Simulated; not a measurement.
# Tm4Pb2Pd4, PBE: a self-consistent calculation at fixed positions

Program: an electronic-structure code (development build), plane waves with its own PAW datasets. The cell is strained, with displaced atoms. It was generated, and needn't be a real material.

## Input

Lengths are in Å, energies in eV and positions fractional. Keys for the starting density, mixing and convergence are left out.

```yaml
crystal:
  lattice:
    - [7.810733, 0.002188, 0.000341]
    - [0.002188, 7.802819, 0.002772]
    - [0.000159, 0.001292, 3.63566]
  atoms:
    - { symbol: Tm, position: [0.15966, 0.696151, 0.536286] }
    - { symbol: Tm, position: [0.329195, 0.191636, 0.500424] }
    - { symbol: Tm, position: [0.828891, 0.313084, 0.450608] }
    - { symbol: Tm, position: [0.661347, 0.805328, 0.512795] }
    - { symbol: Pb, position: [0.994656, 0.011556, 0.981711] }
    - { symbol: Pb, position: [0.484987, 0.52353, 0.992479] }
    - { symbol: Pd, position: [0.374267, 0.861457, 0.937815] }
    - { symbol: Pd, position: [0.132626, 0.368422, 0.008806] }
    - { symbol: Pd, position: [0.647058, 0.1278, 0.020732] }
    - { symbol: Pd, position: [0.867201, 0.630059, 0.98408] }
kpoints:
  mp_grid: { grid: [3, 3, 5], shift: [0.5, 0.0, 0.0] }
magnetization:
  spin_polarized: false
scf:
  occupations: { method: fermi_dirac }
  lower_state_search: "off"
hamiltonian:
  pseudopotentials: { kind: paw }
  xc: pbe
basis:
  ecutwfc: 420
```

## Result

- Free energy: -103356.1481 eV per cell, -10335.6148 eV per atom (its zero depends on the PAW datasets)
- Energy extrapolated to zero smearing: -103355.3804 eV per cell
- Valence electrons: 192
- k-points at the start of the run: 23
- Spin: not polarised

Electrons near each atom are the smooth valence density's integral over a sphere (radii in Å: Tm 1.40, Pb 1.40, Pd 1.40). The spheres may overlap, only waves up to 11 Å⁻¹ are summed, and the values aren't ionic charges.

| Atom | Electrons |
|---|---|
| Tm 1 | 20.98 |
| Tm 2 | 20.92 |
| Tm 3 | 20.98 |
| Tm 4 | 20.99 |
| Pb 5 | 12.11 |
| Pb 6 | 12.12 |
| Pd 7 | 17.42 |
| Pd 8 | 17.36 |
| Pd 9 | 17.37 |
| Pd 10 | 17.34 |

Long-wave Fourier components of the smooth valence density, as its integral over the cell times exp(-iG·r), in electrons:

| h k l | d, Å | Re | Im |
|---|---|---|---|
| 1 0 0 | 7.811 | 0.84 | 0.88 |
| 0 1 0 | 7.803 | -0.68 | 2.18 |
| 1 1 0 | 5.522 | -19.5 | -2.73 |
| 1 -1 0 | 5.519 | -20.4 | 5.03 |
| 2 0 0 | 3.905 | -23.0 | 0.61 |
| 0 2 0 | 3.901 | -40.3 | -3.30 |
| 0 0 1 | 3.636 | 1.72 | 5.47 |
| 2 1 0 | 3.493 | 17.0 | 4.64 |
| 2 -1 0 | 3.492 | -18.0 | -8.42 |
| 1 2 0 | 3.491 | 0.47 | 1.37 |
| 1 -2 0 | 3.490 | 1.52 | 1.83 |
| 0 1 1 | 3.296 | -16.7 | 2.97 |
| 1 0 1 | 3.296 | 11.4 | -1.13 |
| 1 0 -1 | 3.296 | -8.22 | 4.02 |

This state isn't known to be the ground state.
